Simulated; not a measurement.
# O6Ge2Cu2, PBE +U: a self-consistent calculation at fixed positions

Program: an electronic-structure code (development build), plane waves with its own PAW datasets. The cell matches entry 1520897 of the Crystallography Open Database, at 0.999 times its volume per atom.

## Input

Lengths are in Å, energies in eV and positions fractional. Keys for the starting density, mixing and convergence are left out.

```yaml
crystal:
  lattice:
    - [4.78190718, 0.0, 0.0]
    - [0.0, 8.42448447, 0.0]
    - [0.0, 0.0, 2.93213279]
  atoms:
    - { symbol: O, position: [0.2836, 0.083, 0.5] }
    - { symbol: O, position: [0.7164, 0.917, 0.5] }
    - { symbol: O, position: [0.2836, 0.417, 0.5] }
    - { symbol: O, position: [0.7164, 0.583, 0.5] }
    - { symbol: Ge, position: [0.0744, 0.25, 0.5] }
    - { symbol: Ge, position: [0.9256, 0.75, 0.5] }
    - { symbol: O, position: [0.864, 0.25, 0.0] }
    - { symbol: O, position: [0.136, 0.75, 0.0] }
    - { symbol: Cu, position: [0.5, 0.0, 0.0], spin: 1.0 }
    - { symbol: Cu, position: [0.5, 0.5, 0.0], spin: -1.0 }
kpoints:
  mp_grid: { grid: [4, 2, 6], shift: [0.5, 0.0, 0.0] }
magnetization:
  spin_polarized: true
scf:
  occupations: { method: fermi_dirac, width: 0.0169 }
hamiltonian:
  pseudopotentials: { kind: paw }
  xc: pbe
  hubbard:
    projectors: all-electron-ortho-atomic
    sites: [{ species: Cu, l: d, u_eff: 6.86 }]
basis:
  ecutwfc: 420
```

## Result

- Free energy: -25239.3074 eV per cell, -2523.9307 eV per atom (its zero depends on the PAW datasets)
- Energy extrapolated to zero smearing: -25239.3074 eV per cell
- Valence electrons: 102
- k-points at the start of the run: 16
- Spin: collinear
- Total spin moment of the cell: about 0.0 μB

Electrons near each atom are the smooth valence density's integral over a sphere (radii in Å: O 0.95, Ge 1.40, Cu 1.40). The spheres may overlap, only waves up to 11 Å⁻¹ are summed, and the values aren't ionic charges. The spin moments are the program's own, from other spheres that don't overlap.

| Atom | Electrons | Spin moment, μB |
|---|---|---|
| O 1 | 5.81 | 0.10 |
| O 2 | 5.81 | 0.10 |
| O 3 | 5.81 | -0.10 |
| O 4 | 5.81 | -0.10 |
| Ge 5 | 15.04 | 0.00 |
| Ge 6 | 15.04 | 0.00 |
| O 7 | 5.77 | 0.00 |
| O 8 | 5.77 | 0.00 |
| Cu 9 | 19.06 | 0.71 |
| Cu 10 | 19.06 | -0.71 |

Long-wave Fourier components of the smooth valence density, as its integral over the cell times exp(-iG·r), in electrons:

| h k l | d, Å | Re | Im |
|---|---|---|---|
| 1 0 0 | 4.782 | -10.3 | 0.00 |
| 0 2 0 | 4.212 | 10.6 | 0.00 |
| 1 1 0 | 4.159 | -12.2 | 0.00 |
| 1 -1 0 | 4.159 | 12.2 | 0.00 |
| 1 2 0 | 3.161 | -54.7 | 0.00 |
| 1 -2 0 | 3.161 | -54.7 | 0.00 |
| 0 0 1 | 2.932 | 0.97 | 0.00 |
| 1 0 1 | 2.500 | -33.2 | 0.00 |
| 1 0 -1 | 2.500 | -33.2 | 0.00 |
| 1 3 0 | 2.421 | -12.9 | 0.00 |
| 1 -3 0 | 2.421 | 12.9 | 0.00 |
| 0 2 1 | 2.406 | 27.4 | 0.00 |
| 0 2 -1 | 2.406 | 27.4 | 0.00 |
| 1 1 1 | 2.396 | 20.7 | 0.00 |

This state isn't known to be the ground state.
